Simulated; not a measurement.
# Li4Mn4O8, PBE +U: a self-consistent calculation at fixed positions

Program: an electronic-structure code (development build), plane waves with its own PAW datasets. The cell is a known structure type with other elements put in, at an estimated volume. It was generated, and needn't be a real material.

## Input

Lengths are in Å, energies in eV and positions fractional. Keys for the starting density, mixing and convergence are left out.

```yaml
crystal:
  lattice:
    - [4.57240194, 5.74999037, 0.0]
    - [0.0, 5.74999037, 2.80701894]
    - [4.57240194, 0.0, 2.80701894]
  atoms:
    - { symbol: Li, position: [0.05805, 0.05805, 0.19195], spin: 0.0 }
    - { symbol: Li, position: [0.55805, 0.55805, 0.69195], spin: 0.0 }
    - { symbol: Li, position: [0.44195, 0.44195, 0.30805], spin: 0.0 }
    - { symbol: Li, position: [0.94195, 0.94195, 0.80805], spin: 0.0 }
    - { symbol: Mn, position: [0.317385, 0.317385, 0.932615], spin: 4.5 }
    - { symbol: Mn, position: [0.817385, 0.817385, 0.432615], spin: 4.5 }
    - { symbol: Mn, position: [0.182615, 0.182615, 0.567385], spin: 4.5 }
    - { symbol: Mn, position: [0.682615, 0.682615, 0.067385], spin: 4.5 }
    - { symbol: O, position: [0.32115, 0.82115, 0.42885], spin: 0.0 }
    - { symbol: O, position: [0.82115, 0.32115, 0.92885], spin: 0.0 }
    - { symbol: O, position: [0.17885, 0.67885, 0.07115], spin: 0.0 }
    - { symbol: O, position: [0.67885, 0.17885, 0.57115], spin: 0.0 }
    - { symbol: O, position: [0.04965, 0.54965, 0.70035], spin: 0.0 }
    - { symbol: O, position: [0.54965, 0.04965, 0.20035], spin: 0.0 }
    - { symbol: O, position: [0.45035, 0.95035, 0.79965], spin: 0.0 }
    - { symbol: O, position: [0.95035, 0.45035, 0.29965], spin: 0.0 }
kpoints:
  mp_grid: { grid: [4, 4, 4], shift: [0.0, 0.5, 0.5] }
magnetization:
  spin_polarized: true
scf:
  occupations: { method: fermi_dirac, width: 0.0595 }
hamiltonian:
  pseudopotentials: { kind: paw }
  xc: pbe
  hubbard:
    projectors: all-electron-ortho-atomic
    sites: [{ species: Mn, l: d, u_eff: 1.5 }]
basis:
  ecutwfc: 420
```

## Result

- Free energy: -20960.8205 eV per cell, -1310.0513 eV per atom (its zero depends on the PAW datasets)
- Energy extrapolated to zero smearing: -20960.8205 eV per cell
- Valence electrons: 120
- k-points at the start of the run: 32 (the crystal's symmetry wasn't imposed)
- Spin: collinear
- Total spin moment of the cell: about 0.0 μB

Electrons near each atom are the smooth valence density's integral over a sphere (radii in Å: Li 1.40, Mn 1.40, O 0.95). The spheres may overlap, only waves up to 11 Å⁻¹ are summed, and the values aren't ionic charges. The spin moments are the program's own, from other spheres that don't overlap.

| Atom | Electrons | Spin moment, μB |
|---|---|---|
| Li 1 | 3.25 | 0.00 |
| Li 2 | 3.25 | 0.00 |
| Li 3 | 3.25 | 0.00 |
| Li 4 | 3.25 | 0.00 |
| Mn 5 | 15.19 | 3.12 |
| Mn 6 | 15.19 | -3.12 |
| Mn 7 | 15.19 | -3.12 |
| Mn 8 | 15.19 | 3.12 |
| O 9 | 5.74 | 0.00 |
| O 10 | 5.74 | 0.00 |
| O 11 | 5.74 | 0.00 |
| O 12 | 5.74 | 0.00 |
| O 13 | 5.73 | 0.00 |
| O 14 | 5.73 | 0.00 |
| O 15 | 5.73 | 0.00 |
| O 16 | 5.73 | 0.00 |

Long-wave Fourier components of the smooth valence density, as its integral over the cell times exp(-iG·r), in electrons:

| h k l | d, Å | Re | Im |
|---|---|---|---|
| 1 1 0 | 5.750 | -31.6 | 0.00 |
| 0 1 -1 | 3.579 | -32.1 | 0.00 |
| 2 1 1 | 3.579 | 32.1 | 0.00 |
| 2 2 0 | 2.875 | -2.29 | 0.00 |
| 1 0 -1 | 2.522 | -19.8 | 0.00 |
| 1 2 1 | 2.522 | 19.8 | 0.00 |
| 1 2 -1 | 2.434 | 12.7 | 0.00 |
| 3 2 1 | 2.434 | -12.7 | 0.00 |
| 1 1 2 | 2.392 | -11.8 | 0.00 |
| 1 -1 0 | 2.392 | 11.8 | 0.00 |
| 2 0 2 | 2.286 | -68.8 | 0.00 |
| 0 2 0 | 2.209 | -14.6 | 0.00 |
| 2 2 2 | 2.209 | 14.6 | 0.00 |
| 0 0 2 | 2.209 | 14.6 | 0.00 |

This state isn't known to be the ground state.
